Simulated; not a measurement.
# ReO6SrZn, PBEsol: a self-consistent calculation at fixed positions

Program: an electronic-structure code (development build), plane waves with its own PAW datasets. The cell is a crystal's, with a point defect. It was generated, and needn't be a real material.

## Input

Lengths are in Å, energies in eV and positions fractional. Keys for the starting density, mixing and convergence are left out.

```yaml
crystal:
  lattice:
    - [-0.037835, 5.622658, -0.160635]
    - [5.585959, -0.037835, 0.000776]
    - [2.773506, 2.90767, -3.976422]
  atoms:
    - { symbol: Re, position: [0.503613, 0.510888, 0.991963] }
    - { symbol: O, position: [0.265649, 0.261088, 0.468503] }
    - { symbol: O, position: [0.750066, 0.752205, 0.510696] }
    - { symbol: O, position: [0.236081, 0.287576, 0.002457] }
    - { symbol: O, position: [0.297552, 0.79177, 0.996224] }
    - { symbol: O, position: [0.75592, 0.708116, 0.009207] }
    - { symbol: O, position: [0.715329, 0.218688, 0.996252] }
    - { symbol: Sr, position: [0.265433, 0.756502, 0.494958] }
    - { symbol: Zn, position: [0.003063, 0.007079, 0.985998] }
kpoints:
  mp_grid: { grid: [4, 4, 5], shift: [0.0, 0.5, 0.0] }
magnetization:
  spin_polarized: false
scf:
  occupations: { method: fermi_dirac, width: 0.0524 }
  lower_state_search: "off"
hamiltonian:
  pseudopotentials: { kind: paw }
  xc: pbesol
total_charge: 2
basis:
  ecutwfc: 420
```

## Result

- Free energy: -20886.5030 eV per cell, -2320.7226 eV per atom (its zero depends on the PAW datasets)
- Energy extrapolated to zero smearing: -20886.4390 eV per cell
- Valence electrons: 71
- k-points at the start of the run: 40
- Spin: not polarised

Electrons near each atom are the smooth valence density's integral over a sphere (radii in Å: Re 1.40, O 0.95, Sr 1.40, Zn 1.40). The spheres may overlap, only waves up to 11 Å⁻¹ are summed, and the values aren't ionic charges.

| Atom | Electrons |
|---|---|
| Re 1 | 14.51 |
| O 2 | 5.55 |
| O 3 | 5.52 |
| O 4 | 5.49 |
| O 5 | 5.45 |
| O 6 | 5.55 |
| O 7 | 5.44 |
| Sr 8 | 7.95 |
| Zn 9 | 11.53 |

Long-wave Fourier components of the smooth valence density, as its integral over the cell times exp(-iG·r), in electrons:

| h k l | d, Å | Re | Im |
|---|---|---|---|
| 1 0 1 | 4.685 | -3.36 | 7.15 |
| 0 1 1 | 4.539 | -2.13 | -5.98 |
| 0 1 0 | 4.537 | -1.18 | 6.81 |
| 1 0 0 | 4.433 | -4.07 | -6.25 |
| 1 -1 0 | 3.987 | 22.8 | 1.15 |
| 1 1 1 | 3.933 | 22.1 | -0.25 |
| 0 0 1 | 3.892 | 23.1 | 0.33 |
| 1 -1 1 | 2.844 | 11.0 | 0.75 |
| 1 1 2 | 2.825 | 10.6 | 0.40 |
| 2 0 1 | 2.808 | 12.5 | -0.22 |
| 0 2 1 | 2.793 | 13.1 | -0.65 |
| 1 -1 -1 | 2.729 | 10.8 | 0.31 |
| 1 1 0 | 2.712 | 10.1 | -1.79 |
| 2 -1 1 | 2.437 | 5.24 | -3.21 |

This state isn't known to be the ground state.
